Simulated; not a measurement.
# Co4Ga4Hf4, r2SCAN: a self-consistent calculation at fixed positions

Program: an electronic-structure code (development build), plane waves with its own PAW datasets. The cell is a known structure type with other elements put in, then strained and with its atoms displaced. It was generated, and needn't be a real material.

## Input

Lengths are in Å, energies in eV and positions fractional. Keys for the starting density, mixing and convergence are left out.

```yaml
crystal:
  lattice:
    - [6.934954, 0.041114, 0.060053]
    - [0.025648, 4.332296, -0.02331]
    - [0.060113, -0.037404, 6.98327]
  atoms:
    - { symbol: Co, position: [0.806252, 0.265972, 0.602432] }
    - { symbol: Co, position: [0.695488, 0.737671, 0.097835] }
    - { symbol: Co, position: [0.308682, 0.236978, 0.913218] }
    - { symbol: Co, position: [0.205959, 0.751005, 0.391751] }
    - { symbol: Ga, position: [0.166019, 0.243272, 0.59821] }
    - { symbol: Ga, position: [0.335421, 0.732465, 0.06997] }
    - { symbol: Ga, position: [0.645037, 0.251843, 0.951192] }
    - { symbol: Ga, position: [0.812186, 0.766581, 0.419049] }
    - { symbol: Hf, position: [0.994921, 0.229792, 0.189923] }
    - { symbol: Hf, position: [0.480493, 0.76539, 0.671147] }
    - { symbol: Hf, position: [0.516044, 0.248152, 0.326938] }
    - { symbol: Hf, position: [0.970544, 0.749003, 0.80929] }
kpoints:
  mp_grid: { grid: [3, 4, 3], shift: [0.5, 0.0, 0.5] }
magnetization:
  spin_polarized: false
scf:
  occupations: { method: fermi_dirac }
  lower_state_search: "off"
hamiltonian:
  pseudopotentials: { kind: paw }
  xc: r2scan
basis:
  ecutwfc: 500
```

## Result

- Free energy: -98621.9116 eV per cell, -8218.4926 eV per atom (its zero depends on the PAW datasets)
- Energy extrapolated to zero smearing: -98621.7407 eV per cell
- Valence electrons: 224
- k-points at the start of the run: 19
- Spin: not polarised

Electrons near each atom are the smooth valence density's integral over a sphere (radii in Å: Co 1.39, Ga 1.40, Hf 1.40). The spheres may overlap, only waves up to 11 Å⁻¹ are summed, and the values aren't ionic charges.

| Atom | Electrons |
|---|---|
| Co 1 | 16.73 |
| Co 2 | 16.86 |
| Co 3 | 16.82 |
| Co 4 | 16.66 |
| Ga 5 | 12.28 |
| Ga 6 | 12.31 |
| Ga 7 | 12.37 |
| Ga 8 | 12.34 |
| Hf 9 | 23.69 |
| Hf 10 | 23.75 |
| Hf 11 | 23.77 |
| Hf 12 | 23.69 |

Long-wave Fourier components of the smooth valence density, as its integral over the cell times exp(-iG·r), in electrons:

| h k l | d, Å | Re | Im |
|---|---|---|---|
| 0 0 1 | 6.982 | -1.42 | -1.86 |
| 1 0 0 | 6.934 | -4.24 | 4.29 |
| 1 0 1 | 4.963 | 3.17 | 2.18 |
| 1 0 -1 | 4.878 | -2.76 | -1.98 |
| 0 1 0 | 4.332 | 3.76 | 0.02 |
| 0 1 -1 | 3.699 | 18.9 | -1.09 |
| 1 1 0 | 3.694 | 1.32 | -3.03 |
| 0 1 1 | 3.663 | -21.5 | -2.01 |
| 1 -1 0 | 3.654 | 0.67 | -1.31 |
| 0 0 2 | 3.491 | -8.68 | -3.76 |
| 2 0 0 | 3.467 | 11.9 | 8.61 |
| 1 1 -1 | 3.265 | -13.4 | 12.4 |
| 1 1 1 | 3.265 | -11.1 | -6.45 |
| 1 -1 1 | 3.262 | 19.3 | -3.26 |

This state isn't known to be the ground state.
